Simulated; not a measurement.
# Ga2Zn3S2, LDA: a self-consistent calculation at fixed positions

Program: an electronic-structure code (development build), plane waves with its own PAW datasets. The cell is a known structure type with other elements put in, at an estimated volume. It was generated, and needn't be a real material.

## Input

Lengths are in Å, energies in eV and positions fractional. Keys for the starting density, mixing and convergence are left out.

```yaml
crystal:
  lattice:
    - [0.0, -2.970873, 4.267197]
    - [2.51641, -1.579154, -4.267197]
    - [2.855333, 1.579154, 4.267197]
  atoms:
    - { symbol: Ga, position: [0.0, 0.0, 0.0] }
    - { symbol: Zn, position: [0.0, 0.5, 0.5] }
    - { symbol: Zn, position: [0.5, 0.0, 0.5] }
    - { symbol: Zn, position: [0.0, 0.0, 0.5] }
    - { symbol: S, position: [0.721, 0.279, 0.837] }
    - { symbol: S, position: [0.279, 0.721, 0.163] }
    - { symbol: Ga, position: [0.5, 0.5, 0.5] }
kpoints:
  mp_grid: { grid: [4, 4, 4], shift: [0.0, 0.0, 0.5] }
magnetization:
  spin_polarized: false
scf:
  occupations: { method: fermi_dirac, width: 0.1234 }
  lower_state_search: "off"
hamiltonian:
  pseudopotentials: { kind: paw }
  xc: lda
basis:
  ecutwfc: 420
```

## Result

- Free energy: -18890.2238 eV per cell, -2698.6034 eV per atom (its zero depends on the PAW datasets)
- Energy extrapolated to zero smearing: -18890.1657 eV per cell
- Valence electrons: 74
- k-points at the start of the run: 10
- Spin: not polarised

Electrons near each atom are the smooth valence density's integral over a sphere (radii in Å: Ga 1.40, Zn 1.40, S 1.32). The spheres may overlap, only waves up to 11 Å⁻¹ are summed, and the values aren't ionic charges.

| Atom | Electrons |
|---|---|
| Ga 1 | 11.93 |
| Zn 2 | 12.16 |
| Zn 3 | 12.16 |
| Zn 4 | 12.16 |
| S 5 | 5.68 |
| S 6 | 5.68 |
| Ga 7 | 12.17 |

Long-wave Fourier components of the smooth valence density, as its integral over the cell times exp(-iG·r), in electrons:

| h k l | d, Å | Re | Im |
|---|---|---|---|
| 0 0 1 | 4.455 | -25.7 | 0.00 |
| 0 1 0 | 4.267 | 8.38 | 0.00 |
| 1 0 0 | 4.267 | 8.38 | 0.00 |
| 1 -1 1 | 4.267 | 8.38 | 0.00 |
| 0 1 -1 | 3.734 | 4.24 | 0.00 |
| 1 0 1 | 3.734 | 4.24 | 0.00 |
| 1 -1 0 | 3.734 | 4.24 | 0.00 |
| 0 1 1 | 2.683 | 12.3 | 0.00 |
| 1 -1 2 | 2.683 | 12.3 | 0.00 |
| 1 0 -1 | 2.683 | 12.3 | 0.00 |
| 1 -2 1 | 2.600 | 12.9 | 0.00 |
| 1 1 0 | 2.600 | 12.9 | 0.00 |
| 2 -1 1 | 2.600 | 12.9 | 0.00 |
| 0 1 -2 | 2.298 | 4.77 | 0.00 |

This state isn't known to be the ground state.
